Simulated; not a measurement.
# PbSe, r2SCAN: a self-consistent calculation at fixed positions

Program: an electronic-structure code (development build), plane waves with its own PAW datasets. The cell matches entry 1538746 of the Crystallography Open Database, at 0.985 times its volume per atom.

## Input

Lengths are in Å, energies in eV and positions fractional. Keys for the starting density, mixing and convergence are left out.

```yaml
crystal:
  lattice:
    - [0.0, 3.042598, 3.042598]
    - [3.042598, 0.0, 3.042598]
    - [3.042598, 3.042598, 0.0]
  atoms:
    - { symbol: Pb, position: [0.0, 0.0, 0.0] }
    - { symbol: Se, position: [0.5, 0.5, 0.5] }
kpoints:
  mp_grid: { grid: [5, 5, 5], shift: [0.0, 0.0, 0.0] }
magnetization:
  spin_polarized: false
scf:
  occupations: { method: fermi_dirac }
  lower_state_search: "off"
hamiltonian:
  pseudopotentials: { kind: paw }
  xc: r2scan
basis:
  ecutwfc: 500
```

## Result

- Free energy: -17400.3217 eV per cell, -8700.1608 eV per atom (its zero depends on the PAW datasets)
- Energy extrapolated to zero smearing: -17400.3215 eV per cell
- Valence electrons: 30
- k-points at the start of the run: 10
- Spin: not polarised

Electrons near each atom are the smooth valence density's integral over a sphere (radii in Å: Pb 1.40, Se 1.40). The spheres may overlap, only waves up to 11 Å⁻¹ are summed, and the values aren't ionic charges.

| Atom | Electrons |
|---|---|
| Pb 1 | 11.86 |
| Se 2 | 15.00 |

Long-wave Fourier components of the smooth valence density, as its integral over the cell times exp(-iG·r), in electrons:

| h k l | d, Å | Re | Im |
|---|---|---|---|
| 0 0 1 | 3.513 | -3.39 | 0.00 |
| 0 1 0 | 3.513 | -3.39 | 0.00 |
| 1 0 0 | 3.513 | -3.39 | 0.00 |
| 1 1 1 | 3.513 | -3.39 | 0.00 |
| 0 1 1 | 3.043 | 18.6 | 0.00 |
| 1 0 1 | 3.043 | 18.6 | 0.00 |
| 1 1 0 | 3.043 | 18.6 | 0.00 |
| 0 1 -1 | 2.151 | 13.2 | 0.00 |
| 1 0 -1 | 2.151 | 13.2 | 0.00 |
| 1 1 2 | 2.151 | 13.2 | 0.00 |
| 1 2 1 | 2.151 | 13.2 | 0.00 |
| 1 -1 0 | 2.151 | 13.2 | 0.00 |
| 2 1 1 | 2.151 | 13.2 | 0.00 |
| 0 1 2 | 1.835 | -3.39 | 0.00 |

This state isn't known to be the ground state.
